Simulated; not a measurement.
# Y2Hg6, a composed functional: a self-consistent calculation at fixed positions

Program: an electronic-structure code (development build), plane waves with its own PAW datasets. The cell is strained, with displaced atoms. It was generated, and needn't be a real material.

## Input

Lengths are in Å, energies in eV and positions fractional. Keys for the starting density, mixing and convergence are left out.

```yaml
crystal:
  lattice:
    - [3.299067, 5.672276, 0.030956]
    - [-3.315556, 5.681796, 0.051913]
    - [-0.015603, 0.035622, 4.943571]
  atoms:
    - { symbol: "Y", position: [0.338124, 0.322485, 0.215864] }
    - { symbol: "Y", position: [0.683185, 0.67905, 0.80344] }
    - { symbol: Hg, position: [0.796998, 0.90234, 0.303509] }
    - { symbol: Hg, position: [0.146847, 0.684104, 0.775347] }
    - { symbol: Hg, position: [0.289952, 0.852259, 0.219005] }
    - { symbol: Hg, position: [0.137131, 0.164559, 0.74242] }
    - { symbol: Hg, position: [0.829118, 0.31473, 0.282049] }
    - { symbol: Hg, position: [0.686767, 0.1427, 0.747867] }
kpoints:
  mp_grid: { grid: [3, 3, 4], shift: [0.5, 0.0, 0.0] }
magnetization:
  spin_polarized: false
scf:
  occupations: { method: fermi_dirac }
  lower_state_search: "off"
hamiltonian:
  pseudopotentials: { kind: paw }
  xc: { exchange: r2scan, correlation: pbe }
basis:
  ecutwfc: 500
```

## Result

- Free energy: -90676.9882 eV per cell, -11334.6235 eV per atom (its zero depends on the PAW datasets)
- Energy extrapolated to zero smearing: -90676.9232 eV per cell
- Valence electrons: 142
- k-points at the start of the run: 19
- Spin: not polarised

Electrons near each atom are the smooth valence density's integral over a sphere (radii in Å: Y 1.40, Hg 1.40). The spheres may overlap, only waves up to 11 Å⁻¹ are summed, and the values aren't ionic charges.

| Atom | Electrons |
|---|---|
| Y 1 | 8.78 |
| Y 2 | 8.76 |
| Hg 3 | 18.79 |
| Hg 4 | 18.69 |
| Hg 5 | 18.67 |
| Hg 6 | 18.68 |
| Hg 7 | 18.71 |
| Hg 8 | 18.77 |

Long-wave Fourier components of the smooth valence density, as its integral over the cell times exp(-iG·r), in electrons:

| h k l | d, Å | Re | Im |
|---|---|---|---|
| 0 1 0 | 5.722 | 23.0 | -4.60 |
| 1 0 0 | 5.708 | 16.1 | 4.58 |
| 1 1 0 | 5.677 | 17.2 | 3.99 |
| 0 0 1 | 4.943 | 0.42 | 1.07 |
| 0 1 1 | 3.764 | 1.85 | 2.44 |
| 1 1 1 | 3.755 | -10.4 | -7.19 |
| 1 0 1 | 3.740 | 6.07 | -4.47 |
| 1 0 -1 | 3.733 | -14.2 | -16.8 |
| 0 1 -1 | 3.717 | -9.93 | 8.96 |
| 1 1 -1 | 3.701 | 11.6 | 2.36 |
| 1 -1 0 | 3.307 | -16.8 | 6.47 |
| 1 2 0 | 3.289 | -12.6 | 4.93 |
| 2 1 0 | 3.281 | -13.9 | -7.02 |
| 0 2 0 | 2.861 | -30.1 | 0.49 |

This state isn't known to be the ground state.
